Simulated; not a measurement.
# Cu2Se2Fe2O2, r2SCAN +U: a self-consistent calculation at fixed positions

Program: an electronic-structure code (development build), plane waves with its own PAW datasets. The cell is a known structure type with other elements put in, then strained and with its atoms displaced. It was generated, and needn't be a real material.

## Input

Lengths are in Å, energies in eV and positions fractional. Keys for the starting density, mixing and convergence are left out.

```yaml
crystal:
  lattice:
    - [3.844475, -0.015143, -0.003274]
    - [-0.015143, 3.882712, -0.029067]
    - [-0.007405, -0.065749, 8.627495]
  atoms:
    - { symbol: Cu, position: [0.723946, 0.222245, 0.483354], spin: 1.0 }
    - { symbol: Cu, position: [0.19873, 0.733589, 0.496392], spin: -1.0 }
    - { symbol: Se, position: [0.241704, 0.263863, 0.339381], spin: 0.0 }
    - { symbol: Se, position: [0.756367, 0.783102, 0.652657], spin: 0.0 }
    - { symbol: Fe, position: [0.281885, 0.759401, 0.004188], spin: 4.0 }
    - { symbol: Fe, position: [0.721596, 0.251809, 0.005074], spin: -4.0 }
    - { symbol: O, position: [0.254617, 0.226516, 0.921538], spin: 0.0 }
    - { symbol: O, position: [0.764767, 0.766387, 0.07766], spin: 0.0 }
kpoints:
  mp_grid: { grid: [5, 5, 2], shift: [0.0, 0.5, 0.0] }
magnetization:
  spin_polarized: true
scf:
  occupations: { method: fermi_dirac }
hamiltonian:
  pseudopotentials: { kind: paw }
  xc: r2scan
  hubbard:
    projectors: all-electron-ortho-atomic
    sites:
      - { species: Cu, l: d, u_eff: 6.94 }
      - { species: Fe, l: d, u_eff: 5.95 }
basis:
  ecutwfc: 500
```

## Result

- Free energy: -34321.8172 eV per cell, -4290.2272 eV per atom (its zero depends on the PAW datasets)
- Energy extrapolated to zero smearing: -34321.7526 eV per cell
- Valence electrons: 114
- k-points at the start of the run: 26
- Spin: collinear
- Total spin moment of the cell: about -0.1 μB

Electrons near each atom are the smooth valence density's integral over a sphere (radii in Å: Cu 1.40, Se 1.40, Fe 1.40, O 0.95). The spheres may overlap, only waves up to 11 Å⁻¹ are summed, and the values aren't ionic charges. The spin moments are the program's own, from other spheres that don't overlap.

| Atom | Electrons | Spin moment, μB |
|---|---|---|
| Cu 1 | 18.99 | -0.01 |
| Cu 2 | 19.01 | -0.01 |
| Se 3 | 15.21 | -0.01 |
| Se 4 | 15.17 | -0.01 |
| Fe 5 | 15.60 | 3.36 |
| Fe 6 | 15.54 | -3.35 |
| O 7 | 5.73 | -0.01 |
| O 8 | 5.76 | -0.01 |

Long-wave Fourier components of the smooth valence density, as its integral over the cell times exp(-iG·r), in electrons:

| h k l | d, Å | Re | Im |
|---|---|---|---|
| 0 0 1 | 8.627 | -12.7 | -3.59 |
| 0 0 2 | 4.313 | 54.6 | 2.19 |
| 0 1 0 | 3.882 | 4.53 | -0.07 |
| 1 0 0 | 3.844 | -0.85 | 0.63 |
| 0 1 -1 | 3.561 | 16.0 | -3.32 |
| 0 1 1 | 3.520 | -16.5 | 2.12 |
| 1 0 -1 | 3.514 | 6.35 | -0.83 |
| 1 0 1 | 3.509 | -21.0 | -1.11 |
| 0 1 -2 | 2.908 | -27.1 | 3.86 |
| 0 0 3 | 2.876 | 15.5 | -5.75 |
| 1 0 -2 | 2.873 | -26.6 | 1.69 |
| 1 0 2 | 2.867 | 22.4 | 0.88 |
| 0 1 2 | 2.864 | 30.3 | -0.80 |
| 1 -1 0 | 2.743 | -20.2 | -1.00 |

This state isn't known to be the ground state.
